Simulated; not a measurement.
# O4Rh2, PBE0: a self-consistent calculation at fixed positions

Program: an electronic-structure code (development build), plane waves with its own PAW datasets. The cell is strained, with displaced atoms. It was generated, and needn't be a real material.

## Input

Lengths are in Å, energies in eV and positions fractional. Keys for the starting density, mixing and convergence are left out.

```yaml
crystal:
  lattice:
    - [4.519715, -0.02701, -0.018345]
    - [-0.02701, 4.487873, -0.019958]
    - [-0.012627, -0.013738, 3.095763]
  atoms:
    - { symbol: O, position: [0.298845, 0.317809, 0.048835] }
    - { symbol: O, position: [0.181656, 0.787822, 0.539671] }
    - { symbol: O, position: [0.673748, 0.703279, 0.978621] }
    - { symbol: O, position: [0.792814, 0.183846, 0.524676] }
    - { symbol: Rh, position: [0.965277, 0.024148, 0.0229] }
    - { symbol: Rh, position: [0.505673, 0.513664, 0.574557] }
kpoints:
  mp_grid: { grid: [3, 3, 4], shift: [0, 0, 0] }
magnetization:
  spin_polarized: false
scf:
  occupations: { method: fermi_dirac }
hamiltonian:
  pseudopotentials: { kind: paw }
  xc: pbe0
basis:
  ecutwfc: 420
```

## Result

The hybrid ran on the mesh above. Its free energy and density were then corrected to a 4×4×6 mesh, by adding the change that a PBE run showed between the two meshes.

- Free energy: -15069.9838 eV per cell, -2511.6640 eV per atom (its zero depends on the PAW datasets)
- Valence electrons: 58
- k-points at the start of the run: 19
- Spin: not polarised

Electrons near each atom are the smooth valence density's integral over a sphere (radii in Å: O 0.95, Rh 1.40). The spheres may overlap, only waves up to 11 Å⁻¹ are summed, and the values aren't ionic charges.

| Atom | Electrons |
|---|---|
| O 1 | 5.72 |
| O 2 | 5.68 |
| O 3 | 5.89 |
| O 4 | 5.83 |
| Rh 5 | 16.95 |
| Rh 6 | 17.35 |

Long-wave Fourier components of the smooth valence density, as its integral over the cell times exp(-iG·r), in electrons:

| h k l | d, Å | Re | Im |
|---|---|---|---|
| 1 0 0 | 4.519 | -0.66 | 3.20 |
| 0 1 0 | 4.487 | -0.37 | -0.36 |
| 1 -1 0 | 3.204 | 23.0 | 5.94 |
| 1 1 0 | 3.165 | 24.0 | 0.89 |
| 0 0 1 | 3.096 | 1.01 | 4.34 |
| 1 0 -1 | 2.564 | 12.5 | 5.87 |
| 0 1 -1 | 2.559 | 14.3 | 2.60 |
| 1 0 1 | 2.544 | 10.1 | -3.42 |
| 0 1 1 | 2.538 | 9.19 | -6.40 |
| 2 0 0 | 2.260 | 4.94 | 1.09 |
| 0 2 0 | 2.244 | 4.64 | -3.98 |
| 1 -1 1 | 2.227 | 12.6 | 4.17 |
| 1 1 -1 | 2.227 | -11.8 | -4.01 |
| 1 -1 -1 | 2.225 | 11.7 | 2.52 |

This state isn't known to be the ground state.
